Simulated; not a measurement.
# Li2Gd2, PBE: a self-consistent calculation at fixed positions

Program: an electronic-structure code (development build), plane waves with its own PAW datasets. The cell is a known structure type with other elements put in, at an estimated volume. It was generated, and needn't be a real material.

## Input

Lengths are in Å, energies in eV and positions fractional. Keys for the starting density, mixing and convergence are left out.

```yaml
crystal:
  lattice:
    - [0.0, 5.24108708, 5.24108708]
    - [2.62054354, 0.0, 2.62054354]
    - [2.62054354, 2.62054354, 0.0]
  atoms:
    - { symbol: Li, position: [0.0, 0.0, 0.0] }
    - { symbol: Li, position: [0.5, 0.0, 0.0] }
    - { symbol: Gd, position: [0.25, 0.5, 0.5] }
    - { symbol: Gd, position: [0.75, 0.5, 0.5] }
kpoints:
  mp_grid: { grid: [3, 6, 6], shift: [0.5, 0.0, 0.0] }
magnetization:
  spin_polarized: true
scf:
  occupations: { method: fermi_dirac }
hamiltonian:
  pseudopotentials: { kind: paw }
  xc: pbe
basis:
  ecutwfc: 420
```

## Result

- Free energy: -19069.8396 eV per cell, -4767.4599 eV per atom (its zero depends on the PAW datasets)
- Energy extrapolated to zero smearing: -19069.7732 eV per cell
- Valence electrons: 42
- k-points at the start of the run: 56 (the crystal's symmetry wasn't imposed)
- Spin: collinear
- Total spin moment of the cell: about 17.4 μB

Electrons near each atom are the smooth valence density's integral over a sphere (radii in Å: Li 1.40, Gd 1.40). The spheres may overlap, only waves up to 11 Å⁻¹ are summed, and the values aren't ionic charges. The spin moments are the program's own, from other spheres that don't overlap.

| Atom | Electrons | Spin moment, μB |
|---|---|---|
| Li 1 | 3.31 | 0.31 |
| Li 2 | 3.31 | 0.31 |
| Gd 3 | 15.94 | 7.32 |
| Gd 4 | 15.94 | 7.32 |

Long-wave Fourier components of the smooth valence density, as its integral over the cell times exp(-iG·r), in electrons:

| h k l | d, Å | Re | Im |
|---|---|---|---|
| 0 0 1 | 3.026 | -17.2 | 0.00 |
| 0 1 0 | 3.026 | -17.2 | 0.00 |
| 2 0 0 | 3.026 | -17.3 | 0.00 |
| 2 1 1 | 3.026 | -17.2 | 0.00 |
| 0 1 1 | 2.620 | 21.5 | 0.00 |
| 2 0 1 | 2.620 | 21.5 | 0.00 |
| 2 1 0 | 2.620 | 21.5 | 0.00 |
| 0 1 -1 | 1.853 | 14.3 | 0.00 |
| 2 0 -1 | 1.853 | 14.3 | 0.00 |
| 2 1 2 | 1.853 | 14.3 | 0.00 |
| 2 2 1 | 1.853 | 14.3 | 0.00 |
| 2 -1 0 | 1.853 | 14.3 | 0.00 |
| 4 1 1 | 1.853 | 14.3 | 0.00 |
| 2 1 -1 | 1.580 | -5.61 | 0.00 |

This state isn't known to be the ground state.
